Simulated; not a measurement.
# Se2, PBE: a self-consistent calculation at fixed positions

Program: an electronic-structure code (development build), plane waves with its own PAW datasets. The system is an isolated atom, molecule or cluster in a periodic box.

## Input

Lengths are in Å, energies in eV and positions fractional. Keys for the starting density, mixing and convergence are left out.

```yaml
crystal:
  lattice:
    - [8.250912, 0.0, 0.0]
    - [0.0, 9.607961, 0.0]
    - [0.0, 0.0, 9.318743]
  atoms:
    - { symbol: Se, position: [0.869705, 0.589563, 0.165408] }
    - { symbol: Se, position: [0.991785, 0.870357, 0.075506] }
kpoints:
  mp_grid: { grid: [1, 1, 1], shift: [0.0, 0.0, 0.0] }
magnetization:
  spin_polarized: false
scf:
  occupations: { method: fermi_dirac }
  lower_state_search: "off"
hamiltonian:
  pseudopotentials: { kind: paw }
  xc: pbe
basis:
  ecutwfc: 420
```

## Result

- Free energy: -10934.3695 eV per cell, -5467.1847 eV per atom (its zero depends on the PAW datasets)
- Energy extrapolated to zero smearing: -10934.2295 eV per cell
- Valence electrons: 32
- k-points at the start of the run: 1
- Spin: not polarised

Electrons near each atom are the smooth valence density's integral over a sphere (radii in Å: Se 1.40). The spheres may overlap, only waves up to 11 Å⁻¹ are summed, and the values aren't ionic charges.

| Atom | Electrons |
|---|---|
| Se 1 | 14.45 |
| Se 2 | 14.45 |

Long-wave Fourier components of the smooth valence density, as its integral over the cell times exp(-iG·r), in electrons:

| h k l | d, Å | Re | Im |
|---|---|---|---|
| 0 1 0 | 9.608 | -2.45 | 19.3 |
| 0 0 1 | 9.319 | 21.2 | -20.1 |
| 1 0 0 | 8.251 | 25.2 | 11.7 |
| 0 1 1 | 6.689 | 14.2 | 19.4 |
| 0 1 -1 | 6.689 | -8.99 | 7.39 |
| 1 1 0 | 6.260 | -4.67 | 7.44 |
| 1 -1 0 | 6.260 | 7.67 | -24.0 |
| 1 0 1 | 6.178 | 27.0 | -8.99 |
| 1 0 -1 | 6.178 | 8.34 | 21.0 |
| 1 1 1 | 5.196 | 2.98 | 15.0 |
| 1 1 -1 | 5.196 | -0.75 | 0.19 |
| 1 -1 1 | 5.196 | -8.45 | -17.6 |
| 1 -1 -1 | 5.196 | 23.4 | -12.9 |
| 0 2 0 | 4.804 | 4.88 | 1.26 |

This state isn't known to be the ground state.
